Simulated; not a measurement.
# La4S8Ni4, r2SCAN: a self-consistent calculation at fixed positions

Program: an electronic-structure code (development build), plane waves with its own PAW datasets. The cell is a known structure type with other elements put in, at an estimated volume. It was generated, and needn't be a real material.

## Input

Lengths are in Å, energies in eV and positions fractional. Keys for the starting density, mixing and convergence are left out.

```yaml
crystal:
  lattice:
    - [6.53351, 0.0, 0.0]
    - [0.0, 7.216416, 0.0]
    - [-1.038367, 0.0, 6.757345]
  atoms:
    - { symbol: La, position: [0.80688, 0.05472, 0.19758] }
    - { symbol: La, position: [0.19312, 0.55472, 0.30242] }
    - { symbol: La, position: [0.19312, 0.94528, 0.80242] }
    - { symbol: La, position: [0.80688, 0.44528, 0.69758] }
    - { symbol: S, position: [0.4147, 0.6184, 0.7194] }
    - { symbol: S, position: [0.5853, 0.1184, 0.7806] }
    - { symbol: S, position: [0.5853, 0.3816, 0.2806] }
    - { symbol: S, position: [0.4147, 0.8816, 0.2194] }
    - { symbol: Ni, position: [0.4112, 0.15223, 0.4342] }
    - { symbol: Ni, position: [0.5888, 0.65223, 0.0658] }
    - { symbol: Ni, position: [0.5888, 0.84777, 0.5658] }
    - { symbol: Ni, position: [0.4112, 0.34777, 0.9342] }
    - { symbol: S, position: [0.0873, 0.2281, 0.5015] }
    - { symbol: S, position: [0.9127, 0.7281, 0.9985] }
    - { symbol: S, position: [0.9127, 0.7719, 0.4985] }
    - { symbol: S, position: [0.0873, 0.2719, 0.0015] }
kpoints:
  mp_grid: { grid: [3, 3, 3], shift: [0.5, 0.5, 0.5] }
magnetization:
  spin_polarized: false
scf:
  occupations: { method: fermi_dirac, width: 0.0896 }
  lower_state_search: "off"
hamiltonian:
  pseudopotentials: { kind: paw }
  xc: r2scan
basis:
  ecutwfc: 500
```

## Result

- Free energy: -55711.0672 eV per cell, -3481.9417 eV per atom (its zero depends on the PAW datasets)
- Energy extrapolated to zero smearing: -55710.8577 eV per cell
- Valence electrons: 164
- k-points at the start of the run: 10
- Spin: not polarised

Electrons near each atom are the smooth valence density's integral over a sphere (radii in Å: La 1.40, S 1.32, Ni 1.38). The spheres may overlap, only waves up to 11 Å⁻¹ are summed, and the values aren't ionic charges.

| Atom | Electrons |
|---|---|
| La 1 | 8.20 |
| La 2 | 8.20 |
| La 3 | 8.20 |
| La 4 | 8.20 |
| S 5 | 5.47 |
| S 6 | 5.47 |
| S 7 | 5.47 |
| S 8 | 5.47 |
| Ni 9 | 17.59 |
| Ni 10 | 17.59 |
| Ni 11 | 17.59 |
| Ni 12 | 17.59 |
| S 13 | 5.51 |
| S 14 | 5.51 |
| S 15 | 5.51 |
| S 16 | 5.51 |

Long-wave Fourier components of the smooth valence density, as its integral over the cell times exp(-iG·r), in electrons:

| h k l | d, Å | Re | Im |
|---|---|---|---|
| 1 0 0 | 6.458 | -45.1 | 0.00 |
| 0 1 1 | 4.933 | -25.1 | 0.00 |
| 0 1 -1 | 4.933 | -25.1 | 0.00 |
| 1 1 0 | 4.812 | -21.9 | 0.00 |
| 1 -1 0 | 4.812 | 21.9 | 0.00 |
| 1 1 -1 | 4.148 | 19.1 | 0.00 |
| 1 -1 -1 | 4.148 | 19.1 | 0.00 |
| 1 1 1 | 3.726 | 31.2 | 0.00 |
| 1 -1 1 | 3.726 | 31.2 | 0.00 |
| 0 2 0 | 3.608 | -15.9 | 0.00 |
| 0 0 2 | 3.379 | 24.7 | 0.00 |
| 2 0 0 | 3.229 | 22.4 | 0.00 |
| 1 0 -2 | 3.200 | -47.1 | 0.00 |
| 0 2 1 | 3.183 | -20.3 | 0.00 |

This state isn't known to be the ground state.
